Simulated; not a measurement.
# Na4HgP2, PBE with spin-orbit coupling: a self-consistent calculation at fixed positions

Program: an electronic-structure code (development build), plane waves with its own PAW datasets. The cell is strained, with displaced atoms. It was generated, and needn't be a real material.

## Input

Lengths are in Å, energies in eV and positions fractional. Keys for the starting density, mixing and convergence are left out.

```yaml
crystal:
  lattice:
    - [5.116752, 0.124499, -0.085244]
    - [-2.450557, 4.237071, -0.046871]
    - [-0.216261, -3.041237, 8.774321]
  atoms:
    - { symbol: Na, position: [0.22038, 0.413374, 0.619333] }
    - { symbol: Na, position: [0.796306, 0.587427, 0.376906] }
    - { symbol: Hg, position: [0.998177, 0.994405, 0.000757] }
    - { symbol: P, position: [0.094241, 0.206456, 0.290508] }
    - { symbol: P, position: [0.922973, 0.810517, 0.712783] }
    - { symbol: Na, position: [0.389888, 0.788071, 0.198931] }
    - { symbol: Na, position: [0.593052, 0.194148, 0.802677] }
kpoints:
  mp_grid: { grid: [4, 5, 2], shift: [0.5, 0.5, 0.5] }
magnetization:
  noncollinear: true
  spin_orbit: true
scf:
  occupations: { method: fermi_dirac }
hamiltonian:
  pseudopotentials: { kind: paw_fr }
  xc: pbe
basis:
  ecutwfc: 420
```

## Result

- Free energy: -21313.6845 eV per cell, -3044.8121 eV per atom (its zero depends on the PAW datasets)
- Energy extrapolated to zero smearing: -21313.6835 eV per cell
- Valence electrons: 66
- k-points at the start of the run: 20
- Spin: spinor wavefunctions, with every site's spin moment under 0.01 μB

Electrons near each atom are the smooth valence density's integral over a sphere (radii in Å: Na 1.40, Hg 1.40, P 1.39). The spheres may overlap, only waves up to 11 Å⁻¹ are summed, and the values aren't ionic charges.

| Atom | Electrons |
|---|---|
| Na 1 | 8.26 |
| Na 2 | 8.27 |
| Hg 3 | 18.62 |
| P 4 | 4.35 |
| P 5 | 4.34 |
| Na 6 | 8.25 |
| Na 7 | 8.25 |

Long-wave Fourier components of the smooth valence density, as its integral over the cell times exp(-iG·r), in electrons:

| h k l | d, Å | Re | Im |
|---|---|---|---|
| 0 0 1 | 8.706 | 9.63 | -0.24 |
| 1 0 0 | 4.387 | 12.9 | -0.96 |
| 0 0 2 | 4.353 | -1.56 | 0.12 |
| 1 0 -1 | 4.309 | 9.57 | 1.24 |
| 0 1 -1 | 4.263 | 12.7 | -0.40 |
| 1 -1 0 | 4.248 | 12.9 | -0.57 |
| 1 -1 1 | 4.077 | 9.53 | -0.01 |
| 0 1 0 | 4.031 | 8.77 | 0.69 |
| 0 1 -2 | 3.654 | 5.86 | -0.18 |
| 1 0 1 | 3.617 | 6.13 | -0.54 |
| 1 -1 -1 | 3.603 | 4.66 | -0.72 |
| 1 0 -2 | 3.489 | 36.8 | 0.31 |
| 1 -1 2 | 3.309 | 36.3 | -0.88 |
| 0 1 1 | 3.254 | 36.2 | 1.50 |

This state isn't known to be the ground state.
